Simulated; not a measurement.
# Ga9I3, r2SCAN: a self-consistent calculation at fixed positions

Program: an electronic-structure code (development build), plane waves with its own PAW datasets. The cell is a known structure type with other elements put in, then strained and with its atoms displaced. It was generated, and needn't be a real material.

## Input

Lengths are in Å, energies in eV and positions fractional. Keys for the starting density, mixing and convergence are left out.

```yaml
crystal:
  lattice:
    - [0.016083, 6.104283, -0.050173]
    - [6.535867, 0.016083, 0.11408]
    - [3.141516, 3.119318, -7.182372]
  atoms:
    - { symbol: Ga, position: [0.386877, 0.688031, 0.21618] }
    - { symbol: Ga, position: [0.283243, 0.580259, 0.822328] }
    - { symbol: Ga, position: [0.391203, 0.075971, 0.216368] }
    - { symbol: Ga, position: [0.929348, 0.599912, 0.786501] }
    - { symbol: Ga, position: [0.234613, 0.418711, 0.567985] }
    - { symbol: Ga, position: [0.571124, 0.79841, 0.416005] }
    - { symbol: Ga, position: [0.202884, 0.012784, 0.56317] }
    - { symbol: Ga, position: [0.966676, 0.764951, 0.454584] }
    - { symbol: I, position: [0.862852, 0.375605, 0.247726] }
    - { symbol: I, position: [0.630964, 0.125864, 0.748387] }
    - { symbol: I, position: [0.997362, 0.994148, 0.994984] }
    - { symbol: Ga, position: [0.483591, 0.484232, 0.004564] }
kpoints:
  mp_grid: { grid: [3, 3, 3], shift: [0.0, 0.0, 0.0] }
magnetization:
  spin_polarized: false
scf:
  occupations: { method: fermi_dirac }
  lower_state_search: "off"
hamiltonian:
  pseudopotentials: { kind: paw }
  xc: r2scan
basis:
  ecutwfc: 500
```

## Result

- Free energy: -56694.4535 eV per cell, -4724.5378 eV per atom (its zero depends on the PAW datasets)
- Energy extrapolated to zero smearing: -56694.3547 eV per cell
- Valence electrons: 168
- k-points at the start of the run: 14
- Spin: not polarised

Electrons near each atom are the smooth valence density's integral over a sphere (radii in Å: Ga 1.40, I 1.40). The spheres may overlap, only waves up to 11 Å⁻¹ are summed, and the values aren't ionic charges.

| Atom | Electrons |
|---|---|
| Ga 1 | 12.01 |
| Ga 2 | 12.09 |
| Ga 3 | 12.02 |
| Ga 4 | 12.13 |
| Ga 5 | 11.88 |
| Ga 6 | 11.97 |
| Ga 7 | 11.88 |
| Ga 8 | 11.93 |
| I 9 | 15.04 |
| I 10 | 15.05 |
| I 11 | 15.05 |
| Ga 12 | 12.22 |

Long-wave Fourier components of the smooth valence density, as its integral over the cell times exp(-iG·r), in electrons:

| h k l | d, Å | Re | Im |
|---|---|---|---|
| 0 0 1 | 7.210 | -3.42 | -0.67 |
| 0 1 0 | 6.033 | -4.68 | 12.5 |
| 0 1 1 | 5.871 | -2.89 | -14.4 |
| 1 0 1 | 5.654 | -1.79 | 16.6 |
| 1 0 0 | 5.588 | -1.73 | -15.4 |
| 1 1 1 | 4.472 | -7.74 | 2.28 |
| 1 -1 0 | 4.447 | -5.29 | 0.52 |
| 0 1 -1 | 3.940 | -12.4 | -4.23 |
| 1 -1 1 | 3.849 | 8.14 | 4.26 |
| 1 1 0 | 3.822 | 7.52 | 6.67 |
| 1 0 2 | 3.807 | -2.48 | -9.76 |
| 0 1 2 | 3.807 | -9.54 | 4.67 |
| 1 1 2 | 3.779 | 10.2 | 3.16 |
| 1 0 -1 | 3.746 | -8.06 | -4.80 |

This state isn't known to be the ground state.
